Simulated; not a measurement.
# Cd4Tl4Zr4, a composed functional: a self-consistent calculation at fixed positions

Program: an electronic-structure code (development build), plane waves with its own PAW datasets. The cell is a known structure type with other elements put in, at an estimated volume, with no exact symmetry. It was generated, and needn't be a real material.

## Input

Lengths are in Å, energies in eV and positions fractional. Keys for the starting density, mixing and convergence are left out.

```yaml
crystal:
  lattice:
    - [8.23377428, 0.33960021, 0.00301563]
    - [0.2028802, 4.26577353, 0.03475567]
    - [0.00314045, 0.06057528, 8.3774582]
  atoms:
    - { symbol: Cd, position: [0.838448, 0.76056, 0.409699] }
    - { symbol: Cd, position: [0.653984, 0.240114, 0.914723] }
    - { symbol: Cd, position: [0.339014, 0.746668, 0.087993] }
    - { symbol: Cd, position: [0.158145, 0.255815, 0.589702] }
    - { symbol: Tl, position: [0.492708, 0.751658, 0.672319] }
    - { symbol: Tl, position: [0.004107, 0.256469, 0.166037] }
    - { symbol: Tl, position: [0.999982, 0.748536, 0.821872] }
    - { symbol: Tl, position: [0.496338, 0.246451, 0.325752] }
    - { symbol: Zr, position: [0.691556, 0.743065, 0.097463] }
    - { symbol: Zr, position: [0.803583, 0.220575, 0.589129] }
    - { symbol: Zr, position: [0.192286, 0.747582, 0.400692] }
    - { symbol: Zr, position: [0.304466, 0.234515, 0.896263] }
kpoints:
  mp_grid: { grid: [3, 4, 2], shift: [0.5, 0.5, 0.0] }
magnetization:
  spin_polarized: false
scf:
  occupations: { method: cold, width: 0.0612 }
  lower_state_search: "off"
hamiltonian:
  pseudopotentials: { kind: paw }
  xc: { exchange: { rpbe: 0.47, pbe: 0.53 }, correlation: pbesol }
basis:
  ecutwfc: 420
```

## Result

- Free energy: -95711.3362 eV per cell, -7975.9447 eV per atom (its zero depends on the PAW datasets)
- Energy extrapolated to zero smearing: -95711.3380 eV per cell
- Valence electrons: 180
- k-points at the start of the run: 12
- Spin: not polarised

Electrons near each atom are the smooth valence density's integral over a sphere (radii in Å: Cd 1.40, Tl 1.40, Zr 1.40). The spheres may overlap, only waves up to 11 Å⁻¹ are summed, and the values aren't ionic charges.

| Atom | Electrons |
|---|---|
| Cd 1 | 19.08 |
| Cd 2 | 19.04 |
| Cd 3 | 19.03 |
| Cd 4 | 19.05 |
| Tl 5 | 11.30 |
| Tl 6 | 11.30 |
| Tl 7 | 11.31 |
| Tl 8 | 11.31 |
| Zr 9 | 10.02 |
| Zr 10 | 10.03 |
| Zr 11 | 10.01 |
| Zr 12 | 10.02 |

Long-wave Fourier components of the smooth valence density, as its integral over the cell times exp(-iG·r), in electrons:

| h k l | d, Å | Re | Im |
|---|---|---|---|
| 0 0 1 | 8.377 | 0.08 | -0.21 |
| 1 0 0 | 8.208 | -0.55 | -1.35 |
| 1 0 -1 | 5.864 | -24.9 | -0.55 |
| 1 0 1 | 5.862 | -22.4 | -0.30 |
| 0 1 0 | 4.253 | 2.81 | 0.18 |
| 0 0 2 | 4.188 | 18.8 | -0.52 |
| 2 0 0 | 4.104 | -14.0 | -0.68 |
| 1 1 0 | 3.921 | -0.92 | 3.19 |
| 0 1 1 | 3.816 | 18.0 | 0.99 |
| 0 1 -1 | 3.769 | -19.8 | -1.72 |
| 1 0 -2 | 3.731 | 20.3 | 2.78 |
| 1 0 2 | 3.730 | -20.7 | 1.18 |
| 2 0 -1 | 3.686 | -16.6 | -2.48 |
| 2 0 1 | 3.685 | 18.6 | -0.19 |

This state isn't known to be the ground state.
